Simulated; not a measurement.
# Te2Pd4, r2SCAN: a self-consistent calculation at fixed positions

Program: an electronic-structure code (development build), plane waves with its own PAW datasets. The cell is a known structure type with other elements put in, at an estimated volume. It was generated, and needn't be a real material.

## Input

Lengths are in Å, energies in eV and positions fractional. Keys for the starting density, mixing and convergence are left out.

```yaml
crystal:
  lattice:
    - [5.13521719, 0.0, 0.0]
    - [0.0, 5.13521719, 0.0]
    - [0.0, 0.0, 5.13521719]
  atoms:
    - { symbol: Te, position: [0.0, 0.0, 0.0] }
    - { symbol: Te, position: [0.5, 0.5, 0.5] }
    - { symbol: Pd, position: [0.25, 0.25, 0.25] }
    - { symbol: Pd, position: [0.25, 0.75, 0.75] }
    - { symbol: Pd, position: [0.75, 0.75, 0.25] }
    - { symbol: Pd, position: [0.75, 0.25, 0.75] }
kpoints:
  mp_grid: { grid: [4, 4, 4], shift: [0.5, 0.5, 0.5] }
magnetization:
  spin_polarized: false
scf:
  occupations: { method: fermi_dirac }
  lower_state_search: "off"
hamiltonian:
  pseudopotentials: { kind: paw }
  xc: r2scan
basis:
  ecutwfc: 500
```

## Result

- Free energy: -41924.0086 eV per cell, -6987.3348 eV per atom (its zero depends on the PAW datasets)
- Energy extrapolated to zero smearing: -41923.8720 eV per cell
- Valence electrons: 104
- k-points at the start of the run: 4
- Spin: not polarised

Electrons near each atom are the smooth valence density's integral over a sphere (radii in Å: Te 1.40, Pd 1.40). The spheres may overlap, only waves up to 11 Å⁻¹ are summed, and the values aren't ionic charges.

| Atom | Electrons |
|---|---|
| Te 1 | 15.23 |
| Te 2 | 15.23 |
| Pd 3 | 17.74 |
| Pd 4 | 17.74 |
| Pd 5 | 17.74 |
| Pd 6 | 17.74 |

Long-wave Fourier components of the smooth valence density, as its integral over the cell times exp(-iG·r), in electrons:

| h k l | d, Å | Re | Im |
|---|---|---|---|
| 0 1 1 | 3.631 | 21.6 | 0.00 |
| 0 1 -1 | 3.631 | 21.6 | 0.00 |
| 1 0 1 | 3.631 | 21.6 | 0.00 |
| 1 0 -1 | 3.631 | 21.6 | 0.00 |
| 1 1 0 | 3.631 | 21.6 | 0.00 |
| 1 -1 0 | 3.631 | 21.6 | 0.00 |
| 1 1 1 | 2.965 | 0.00 | 46.2 |
| 1 1 -1 | 2.965 | 0.00 | -46.2 |
| 1 -1 1 | 2.965 | 0.00 | -46.2 |
| 1 -1 -1 | 2.965 | 0.00 | 46.2 |
| 0 0 2 | 2.568 | -24.4 | 0.00 |
| 0 2 0 | 2.568 | -24.4 | 0.00 |
| 2 0 0 | 2.568 | -24.4 | 0.00 |
| 1 1 2 | 2.096 | 12.7 | 0.00 |

This state isn't known to be the ground state.
